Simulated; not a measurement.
# Ca2Cl4I3CsGe, r2SCAN: a self-consistent calculation at fixed positions

Program: an electronic-structure code (development build), plane waves with its own PAW datasets. The cell is a stack of two films. It was generated, and needn't be a real material.

## Input

Lengths are in Å, energies in eV and positions fractional. Keys for the starting density, mixing and convergence are left out.

```yaml
crystal:
  lattice:
    - [6.060063, 0.010907, -0.051054]
    - [0.082701, 6.205215, 0.057586]
    - [-0.089489, 0.100447, 10.716129]
  atoms:
    - { symbol: Ca, position: [0.55005, 0.823887, 0.300933] }
    - { symbol: Ca, position: [0.059685, 0.344635, 0.108147] }
    - { symbol: Cl, position: [0.85326, 0.130432, 0.31059] }
    - { symbol: Cl, position: [0.309497, 0.51377, 0.302246] }
    - { symbol: Cl, position: [0.352582, 0.016119, 0.115372] }
    - { symbol: Cl, position: [0.788289, 0.633293, 0.097461] }
    - { symbol: I, position: [0.074133, 0.730032, 0.850874] }
    - { symbol: I, position: [0.565767, 0.73711, 0.583157] }
    - { symbol: I, position: [0.068581, 0.223342, 0.59669] }
    - { symbol: Cs, position: [0.563905, 0.280134, 0.861253] }
    - { symbol: Ge, position: [0.089877, 0.779257, 0.604002] }
kpoints:
  mp_grid: { grid: [3, 3, 2], shift: [0.0, 0.5, 0.5] }
magnetization:
  spin_polarized: false
scf:
  occupations: { method: fermi_dirac }
  lower_state_search: "off"
hamiltonian:
  pseudopotentials: { kind: paw }
  xc: r2scan
basis:
  ecutwfc: 500
```

## Result

- Free energy: -40568.3504 eV per cell, -3688.0319 eV per atom (its zero depends on the PAW datasets)
- Energy extrapolated to zero smearing: -40568.3504 eV per cell
- Valence electrons: 122
- k-points at the start of the run: 9
- Spin: not polarised

Electrons near each atom are the smooth valence density's integral over a sphere (radii in Å: Ca 1.40, Cl 1.28, I 1.40, Cs 1.40, Ge 1.40). The spheres may overlap, only waves up to 11 Å⁻¹ are summed, and the values aren't ionic charges.

| Atom | Electrons |
|---|---|
| Ca 1 | 8.50 |
| Ca 2 | 8.44 |
| Cl 3 | 6.24 |
| Cl 4 | 6.28 |
| Cl 5 | 6.28 |
| Cl 6 | 6.30 |
| I 7 | 15.13 |
| I 8 | 15.11 |
| I 9 | 15.09 |
| Cs 10 | 6.67 |
| Ge 11 | 12.53 |

Long-wave Fourier components of the smooth valence density, as its integral over the cell times exp(-iG·r), in electrons:

| h k l | d, Å | Re | Im |
|---|---|---|---|
| 0 0 1 | 10.714 | -13.3 | 9.15 |
| 0 1 0 | 6.204 | -0.40 | 21.1 |
| 1 0 0 | 6.059 | 16.5 | -11.1 |
| 0 1 1 | 5.413 | -19.3 | -8.73 |
| 0 0 2 | 5.357 | -1.05 | -24.4 |
| 0 1 -1 | 5.326 | 4.50 | -7.56 |
| 1 0 -1 | 5.313 | -5.29 | -14.8 |
| 1 0 1 | 5.236 | 9.95 | 16.6 |
| 1 1 0 | 4.368 | -4.16 | -10.2 |
| 1 -1 0 | 4.302 | -0.81 | 11.1 |
| 0 1 2 | 4.093 | -2.75 | -2.98 |
| 1 0 -2 | 4.048 | 9.41 | 10.9 |
| 1 1 1 | 4.046 | -17.7 | 27.6 |
| 1 1 -1 | 4.044 | 3.55 | 3.47 |

This state isn't known to be the ground state.
